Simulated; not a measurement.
# O2C2H5Cl, a composed functional: a self-consistent calculation at fixed positions

Program: an electronic-structure code (development build), plane waves with its own PAW datasets. The system is an isolated atom, molecule or cluster in a periodic box.

## Input

Lengths are in Å, energies in eV and positions fractional. Keys for the starting density, mixing and convergence are left out.

```yaml
crystal:
  lattice:
    - [10.71479, 0.0, 0.0]
    - [0.0, 10.117054, 0.0]
    - [0.0, 0.0, 11.116097]
  atoms:
    - { symbol: O, position: [0.545060849, 0.473390608, 0.348802425] }
    - { symbol: C, position: [0.51668166, 0.557874586, 0.448748352] }
    - { symbol: C, position: [0.520365177, 0.466771291, 0.55375786] }
    - { symbol: O, position: [0.632846107, 0.415104288, 0.580594534] }
    - { symbol: H, position: [0.497612654, 0.403884793, 0.341483216] }
    - { symbol: H, position: [0.581591557, 0.624795891, 0.450205494] }
    - { symbol: Cl, position: [0.354272967, 0.61503688, 0.42516975] }
    - { symbol: H, position: [0.489613746, 0.528055075, 0.637113615] }
    - { symbol: H, position: [0.466902133, 0.375204109, 0.545573807] }
    - { symbol: H, position: [0.645727033, 0.412400454, 0.658516784] }
kpoints:
  mp_grid: { grid: [1, 1, 1], shift: [0.0, 0.0, 0.0] }
magnetization:
  spin_polarized: false
scf:
  occupations: { method: fermi_dirac }
  lower_state_search: "off"
hamiltonian:
  pseudopotentials: { kind: paw }
  xc: { exchange: r2scan, correlation: pbesol }
basis:
  ecutwfc: 500
```

## Result

- Free energy: -2810.3282 eV per cell, -281.0328 eV per atom (its zero depends on the PAW datasets)
- Energy extrapolated to zero smearing: -2810.3282 eV per cell
- Valence electrons: 32
- k-points at the start of the run: 1
- Spin: not polarised

Electrons near each atom are the smooth valence density's integral over a sphere (radii in Å: O 0.95, C 1.06, H 0.66, Cl 1.28). The spheres may overlap, only waves up to 11 Å⁻¹ are summed, and the values aren't ionic charges.

| Atom | Electrons |
|---|---|
| O 1 | 6.10 |
| C 2 | 4.73 |
| C 3 | 5.01 |
| O 4 | 6.20 |
| H 5 | 1.34 |
| H 6 | 1.06 |
| Cl 7 | 6.31 |
| H 8 | 0.83 |
| H 9 | 0.90 |
| H 10 | 1.33 |

Long-wave Fourier components of the smooth valence density, as its integral over the cell times exp(-iG·r), in electrons:

| h k l | d, Å | Re | Im |
|---|---|---|---|
| 0 0 1 | 11.116 | -25.3 | -4.34 |
| 1 0 0 | 10.715 | -25.3 | 2.53 |
| 0 1 0 | 10.117 | -26.9 | 0.17 |
| 1 0 1 | 7.715 | 16.5 | 2.35 |
| 1 0 -1 | 7.715 | 23.1 | -5.58 |
| 0 1 1 | 7.482 | 24.5 | 3.07 |
| 0 1 -1 | 7.482 | 17.6 | -4.29 |
| 1 1 0 | 7.356 | 27.4 | -2.61 |
| 1 -1 0 | 7.356 | 16.0 | -3.49 |
| 1 1 1 | 6.135 | -21.2 | -1.63 |
| 1 1 -1 | 6.135 | -21.8 | 5.86 |
| 1 -1 1 | 6.135 | -7.79 | -1.23 |
| 1 -1 -1 | 6.135 | -16.5 | 5.31 |
| 0 0 2 | 5.558 | 10.5 | 4.11 |

This state isn't known to be the ground state.
